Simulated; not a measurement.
# As4Pr2, LDA with spin-orbit coupling: a self-consistent calculation at fixed positions

Program: an electronic-structure code (development build), plane waves with its own PAW datasets. The cell is a known structure type with other elements put in, at an estimated volume. It was generated, and needn't be a real material.

## Input

Lengths are in Å, energies in eV and positions fractional. Keys for the starting density, mixing and convergence are left out.

```yaml
crystal:
  lattice:
    - [4.09289, 0.0, 0.0]
    - [0.0, 4.09289, 0.0]
    - [0.0, 0.0, 8.589459]
  atoms:
    - { symbol: As, position: [0.0, 0.0, 0.0] }
    - { symbol: As, position: [0.5, 0.5, 0.0] }
    - { symbol: As, position: [0.5, 0.0, 0.64] }
    - { symbol: As, position: [0.0, 0.5, 0.36] }
    - { symbol: Pr, position: [0.5, 0.0, 0.28], spin: 2, spin_axis: [0.0, 0.0, 1.0] }
    - { symbol: Pr, position: [0.0, 0.5, 0.72], spin: -2, spin_axis: [0.0, 0.0, 1.0] }
kpoints:
  mp_grid: { grid: [5, 5, 2], shift: [0.5, 0.5, 0.0] }
magnetization:
  noncollinear: true
  spin_orbit: true
scf:
  occupations: { method: fermi_dirac }
hamiltonian:
  pseudopotentials: { kind: paw_fr }
  xc: lda
basis:
  ecutwfc: 420
```

## Result

- Free energy: -32617.3241 eV per cell, -5436.2207 eV per atom (its zero depends on the PAW datasets)
- Energy extrapolated to zero smearing: -32617.0784 eV per cell
- Valence electrons: 86
- k-points at the start of the run: 12
- Spin: spinor wavefunctions
- Total spin moment of the cell: about (0.0, 0.0, 0.0) μB

Electrons near each atom are the smooth valence density's integral over a sphere (radii in Å: As 1.40, Pr 1.40). The spheres may overlap, only waves up to 11 Å⁻¹ are summed, and the values aren't ionic charges. The spin moments are the program's own, under a smooth weight round each atom that overlaps its neighbours', so an atom can show some of a neighbour's spin and they needn't add up to the total.

| Atom | Electrons | Spin moment (x, y, z), μB |
|---|---|---|
| As 1 | 13.89 | 0.00, 0.00, 0.00 |
| As 2 | 13.89 | 0.00, 0.00, 0.00 |
| As 3 | 14.04 | 0.00, 0.00, 0.05 |
| As 4 | 14.04 | 0.00, 0.00, -0.05 |
| Pr 5 | 10.44 | 0.00, 0.00, 1.50 |
| Pr 6 | 10.44 | 0.00, 0.00, -1.50 |

Long-wave Fourier components of the smooth valence density, as the integral over the cell of the density times exp(-iG·r), in electrons:

| h k l | d, Å | Re | Im |
|---|---|---|---|
| 0 0 1 | 8.589 | 5.88 | 0.00 |
| 0 0 2 | 4.295 | 4.14 | 0.00 |
| 0 1 1 | 3.695 | 0.00 | 3.44 |
| 0 1 -1 | 3.695 | 0.00 | -3.44 |
| 1 0 1 | 3.695 | 0.00 | -3.44 |
| 1 0 -1 | 3.695 | 0.00 | 3.44 |
| 0 1 2 | 2.963 | 0.00 | -15.6 |
| 0 1 -2 | 2.963 | 0.00 | 15.6 |
| 1 0 2 | 2.963 | 0.00 | 15.6 |
| 1 0 -2 | 2.963 | 0.00 | -15.6 |
| 1 1 0 | 2.894 | -10.5 | 0.00 |
| 1 -1 0 | 2.894 | -10.5 | 0.00 |
| 0 0 3 | 2.863 | 41.9 | 0.00 |
| 1 1 1 | 2.743 | 32.7 | 0.00 |

This state isn't known to be the ground state. An open f shell has many self-consistent states, and a run often ends in a higher one.
